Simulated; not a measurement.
# In4N4, r2SCAN: a self-consistent calculation at fixed positions

Program: an electronic-structure code (development build), plane waves with its own PAW datasets. The cell is strained, with displaced atoms. It was generated, and needn't be a real material.

## Input

Lengths are in Å, energies in eV and positions fractional. Keys for the starting density, mixing and convergence are left out.

```yaml
crystal:
  lattice:
    - [5.14968, 2.97531, 0.012762]
    - [-1.71281, 2.968814, -0.005449]
    - [0.014672, -0.001668, 5.525722]
  atoms:
    - { symbol: In, position: [0.161733, 0.507322, 0.993273] }
    - { symbol: In, position: [0.666422, 0.999303, 0.990195] }
    - { symbol: In, position: [0.340561, 0.007164, 0.508281] }
    - { symbol: In, position: [0.825133, 0.521403, 0.508154] }
    - { symbol: "N", position: [0.174494, 0.505844, 0.391915] }
    - { symbol: "N", position: [0.66176, 0.991199, 0.373882] }
    - { symbol: "N", position: [0.322136, 0.004367, 0.882526] }
    - { symbol: "N", position: [0.842418, 0.500019, 0.887717] }
kpoints:
  mp_grid: { grid: [3, 5, 3], shift: [0.5, 0.5, 0.5] }
magnetization:
  spin_polarized: false
scf:
  occupations: { method: fermi_dirac }
  lower_state_search: "off"
hamiltonian:
  pseudopotentials: { kind: paw }
  xc: r2scan
basis:
  ecutwfc: 500
```

## Result

- Free energy: -23986.3102 eV per cell, -2998.2888 eV per atom (its zero depends on the PAW datasets)
- Energy extrapolated to zero smearing: -23986.3102 eV per cell
- Valence electrons: 72
- k-points at the start of the run: 23
- Spin: not polarised

Electrons near each atom are the smooth valence density's integral over a sphere (radii in Å: In 1.40, N 1.02). The spheres may overlap, only waves up to 11 Å⁻¹ are summed, and the values aren't ionic charges.

| Atom | Electrons |
|---|---|
| In 1 | 12.02 |
| In 2 | 11.88 |
| In 3 | 12.03 |
| In 4 | 11.87 |
| N 5 | 4.95 |
| N 6 | 5.02 |
| N 7 | 5.04 |
| N 8 | 5.07 |

Long-wave Fourier components of the smooth valence density, as the integral over the cell of the density times exp(-iG·r), in electrons:

| h k l | d, Å | Re | Im |
|---|---|---|---|
| 1 0 0 | 5.947 | -0.44 | 0.17 |
| 0 0 1 | 5.526 | 0.05 | 2.08 |
| 1 0 1 | 4.057 | 1.74 | 0.48 |
| 1 0 -1 | 4.040 | 1.17 | -0.53 |
| 0 1 0 | 3.428 | 0.08 | 1.41 |
| 2 0 0 | 2.974 | -21.9 | -0.32 |
| 1 1 0 | 2.970 | -23.1 | 0.71 |
| 1 -1 0 | 2.969 | -21.0 | -0.88 |
| 0 1 -1 | 2.917 | -0.12 | -0.53 |
| 0 1 1 | 2.909 | 0.35 | -0.63 |
| 0 0 2 | 2.763 | 29.4 | 13.1 |
| 2 0 1 | 2.623 | -6.66 | -16.0 |
| 1 -1 1 | 2.621 | 5.73 | 14.6 |
| 1 1 -1 | 2.617 | -6.18 | 15.2 |

This state isn't known to be the ground state.
